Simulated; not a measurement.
# RbHgBr3, PBE: a self-consistent calculation at fixed positions

Program: an electronic-structure code (development build), plane waves with its own PAW datasets. The cell is a known structure type with other elements put in, then strained and with its atoms displaced. It was generated, and needn't be a real material.

## Input

Lengths are in Å, energies in eV and positions fractional. Keys for the starting density, mixing and convergence are left out.

```yaml
crystal:
  lattice:
    - [5.693135, 0.029404, 0.035094]
    - [0.029404, 5.620262, 0.016854]
    - [0.035094, 0.016854, 5.687059]
  atoms:
    - { symbol: Rb, position: [0.074373, 0.998925, 0.950691] }
    - { symbol: Hg, position: [0.518595, 0.476632, 0.51282] }
    - { symbol: Br, position: [0.995259, 0.48047, 0.536211] }
    - { symbol: Br, position: [0.478216, 0.93707, 0.575376] }
    - { symbol: Br, position: [0.503544, 0.528084, 0.966595] }
kpoints:
  mp_grid: { grid: [3, 3, 3], shift: [0.0, 0.0, 0.5] }
magnetization:
  spin_polarized: false
scf:
  occupations: { method: fermi_dirac }
  lower_state_search: "off"
hamiltonian:
  pseudopotentials: { kind: paw }
  xc: pbe
basis:
  ecutwfc: 420
```

## Result

- Free energy: -25434.4762 eV per cell, -5086.8952 eV per atom (its zero depends on the PAW datasets)
- Energy extrapolated to zero smearing: -25434.4656 eV per cell
- Valence electrons: 50
- k-points at the start of the run: 14
- Spin: not polarised

Electrons near each atom are the smooth valence density's integral over a sphere (radii in Å: Rb 1.40, Hg 1.40, Br 1.40). The spheres may overlap, only waves up to 11 Å⁻¹ are summed, and the values aren't ionic charges.

| Atom | Electrons |
|---|---|
| Rb 1 | 7.44 |
| Hg 2 | 18.46 |
| Br 3 | 6.05 |
| Br 4 | 6.08 |
| Br 5 | 6.08 |

Long-wave Fourier components of the smooth valence density, as its integral over the cell times exp(-iG·r), in electrons:

| h k l | d, Å | Re | Im |
|---|---|---|---|
| 1 0 0 | 5.693 | -16.4 | -1.58 |
| 0 0 1 | 5.687 | -15.5 | 8.42 |
| 0 1 0 | 5.620 | -15.9 | -0.05 |
| 1 0 1 | 4.048 | 15.8 | -5.21 |
| 1 1 0 | 4.020 | 16.2 | -5.74 |
| 0 1 1 | 4.009 | 15.9 | 2.51 |
| 1 0 -1 | 3.999 | 14.1 | -2.13 |
| 0 1 -1 | 3.986 | 17.1 | 1.51 |
| 1 -1 0 | 3.979 | 15.1 | -4.31 |
| 1 1 1 | 3.303 | 1.34 | -0.01 |
| 1 -1 1 | 3.267 | 0.74 | 1.66 |
| 1 1 -1 | 3.263 | -2.03 | -1.96 |
| 1 -1 -1 | 3.253 | -0.03 | 0.13 |
| 2 0 0 | 2.846 | 21.5 | -5.15 |

This state isn't known to be the ground state.
